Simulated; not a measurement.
# F12Zn2Sn2, PBE: a self-consistent calculation at fixed positions

Program: an electronic-structure code (development build), plane waves with its own PAW datasets. The cell is a slab in vacuum. It was generated, and needn't be a real material.

## Input

Lengths are in Å, energies in eV and positions fractional. Keys for the starting density, mixing and convergence are left out.

```yaml
crystal:
  lattice:
    - [5.108117, 0.0, 0.0]
    - [2.56387, 4.851577, 0.0]
    - [0.0, 0.0, 18.2967]
  atoms:
    - { symbol: F, position: [0.672687, 0.081346, 0.164275] }
    - { symbol: F, position: [0.363979, 0.791862, 0.396572] }
    - { symbol: F, position: [0.087049, 0.142104, 0.081102] }
    - { symbol: F, position: [0.687795, 0.907701, 0.297331] }
    - { symbol: F, position: [0.53175, 0.227183, 0.023306] }
    - { symbol: F, position: [0.147469, 0.926614, 0.258219] }
    - { symbol: F, position: [0.694803, 0.51419, 0.200908] }
    - { symbol: F, position: [0.3088, 0.262012, 0.428289] }
    - { symbol: F, position: [0.683825, 0.690222, 0.064747] }
    - { symbol: F, position: [0.352914, 0.398988, 0.298616] }
    - { symbol: F, position: [0.244009, 0.617102, 0.112483] }
    - { symbol: F, position: [0.832534, 0.389268, 0.352273] }
    - { symbol: Zn, position: [0.22532, 0.300553, 0.188099] }
    - { symbol: Zn, position: [0.872366, 0.048208, 0.42137] }
    - { symbol: Sn, position: [0.86973, 0.933811, 0.067684] }
    - { symbol: Sn, position: [0.547567, 0.620039, 0.296802] }
kpoints:
  mp_grid: { grid: [4, 4, 1], shift: [0.0, 0.0, 0.0] }
magnetization:
  spin_polarized: false
scf:
  occupations: { method: fermi_dirac }
  lower_state_search: "off"
hamiltonian:
  pseudopotentials: { kind: paw }
  xc: pbe
basis:
  ecutwfc: 420
```

## Result

- Free energy: -28383.1582 eV per cell, -1773.9474 eV per atom (its zero depends on the PAW datasets)
- Energy extrapolated to zero smearing: -28383.1546 eV per cell
- Valence electrons: 136
- k-points at the start of the run: 10
- Spin: not polarised

Electrons near each atom are the smooth valence density's integral over a sphere (radii in Å: F 0.96, Zn 1.40, Sn 1.40). The spheres may overlap, only waves up to 11 Å⁻¹ are summed, and the values aren't ionic charges.

| Atom | Electrons |
|---|---|
| F 1 | 6.72 |
| F 2 | 6.66 |
| F 3 | 6.69 |
| F 4 | 6.69 |
| F 5 | 6.70 |
| F 6 | 6.67 |
| F 7 | 6.73 |
| F 8 | 6.52 |
| F 9 | 6.66 |
| F 10 | 6.74 |
| F 11 | 6.65 |
| F 12 | 6.85 |
| Zn 13 | 10.63 |
| Zn 14 | 10.43 |
| Sn 15 | 12.72 |
| Sn 16 | 13.49 |

Long-wave Fourier components of the smooth valence density, as the integral over the cell of the density times exp(-iG·r), in electrons:

| h k l | d, Å | Re | Im |
|---|---|---|---|
| 0 0 1 | 18.297 | 12.5 | -92.7 |
| 0 0 2 | 9.148 | -10.9 | -3.49 |
| 0 0 3 | 6.099 | 13.7 | -28.1 |
| 0 1 0 | 4.852 | 7.52 | -6.33 |
| 0 1 1 | 4.689 | 1.38 | 2.75 |
| 0 1 -1 | 4.689 | 4.23 | -1.32 |
| 0 0 4 | 4.574 | -7.95 | -14.5 |
| 1 1 0 | 4.524 | 9.18 | 5.81 |
| 1 0 0 | 4.516 | -8.98 | 7.25 |
| 1 1 1 | 4.392 | -8.24 | 6.39 |
| 1 1 -1 | 4.392 | -3.50 | 17.7 |
| 1 0 1 | 4.385 | 5.42 | 14.6 |
| 1 0 -1 | 4.385 | 0.96 | -2.88 |
| 0 1 2 | 4.286 | 16.1 | -7.50 |

This state isn't known to be the ground state.
